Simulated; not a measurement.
# Os, PBE: a self-consistent calculation at fixed positions

Program: an electronic-structure code (development build), plane waves with its own PAW datasets. The system is an isolated atom, molecule or cluster in a periodic box.

## Input

Lengths are in Å, energies in eV and positions fractional. Keys for the starting density, mixing and convergence are left out.

```yaml
crystal:
  lattice:
    - [10.589843, 0.0, 0.0]
    - [0.0, 10.748875, 0.0]
    - [0.0, 0.0, 10.365969]
  atoms:
    - { symbol: Os, position: [0.5, 0.5, 0.5], spin: 4.0 }
kpoints:
  mp_grid: { grid: [1, 1, 1], shift: [0.0, 0.0, 0.0] }
magnetization:
  spin_polarized: true
scf:
  occupations: { method: fermi_dirac }
hamiltonian:
  pseudopotentials: { kind: paw }
  xc: pbe
basis:
  ecutwfc: 420
```

## Result

- Free energy: -11376.2473 eV per cell, -11376.2473 eV per atom (its zero depends on the PAW datasets)
- Energy extrapolated to zero smearing: -11376.1617 eV per cell
- Valence electrons: 16
- k-points at the start of the run: 1
- Spin: collinear
- Total spin moment of the cell: about 4.0 μB

Electrons near each atom are the smooth valence density's integral over a sphere (radii in Å: Os 1.40). The spheres may overlap, only waves up to 11 Å⁻¹ are summed, and the values aren't ionic charges. The spin moments are the program's own, from other spheres that don't overlap.

| Atom | Electrons | Spin moment, μB |
|---|---|---|
| Os 1 | 14.02 | 4.00 |

Long-wave Fourier components of the smooth valence density, as its integral over the cell times exp(-iG·r), in electrons:

| h k l | d, Å | Re | Im |
|---|---|---|---|
| 0 1 0 | 10.749 | -15.2 | 0.00 |
| 1 0 0 | 10.590 | -15.1 | 0.00 |
| 0 0 1 | 10.366 | -15.1 | 0.00 |
| 1 1 0 | 7.544 | 14.4 | 0.00 |
| 1 -1 0 | 7.544 | 14.4 | 0.00 |
| 0 1 1 | 7.462 | 14.3 | 0.00 |
| 0 1 -1 | 7.462 | 14.3 | 0.00 |
| 1 0 1 | 7.408 | 14.3 | 0.00 |
| 1 0 -1 | 7.408 | 14.3 | 0.00 |
| 1 1 1 | 6.099 | -13.6 | 0.00 |
| 1 1 -1 | 6.099 | -13.6 | 0.00 |
| 1 -1 1 | 6.099 | -13.6 | 0.00 |
| 1 -1 -1 | 6.099 | -13.6 | 0.00 |
| 0 2 0 | 5.374 | 13.1 | 0.00 |

This state isn't known to be the ground state.
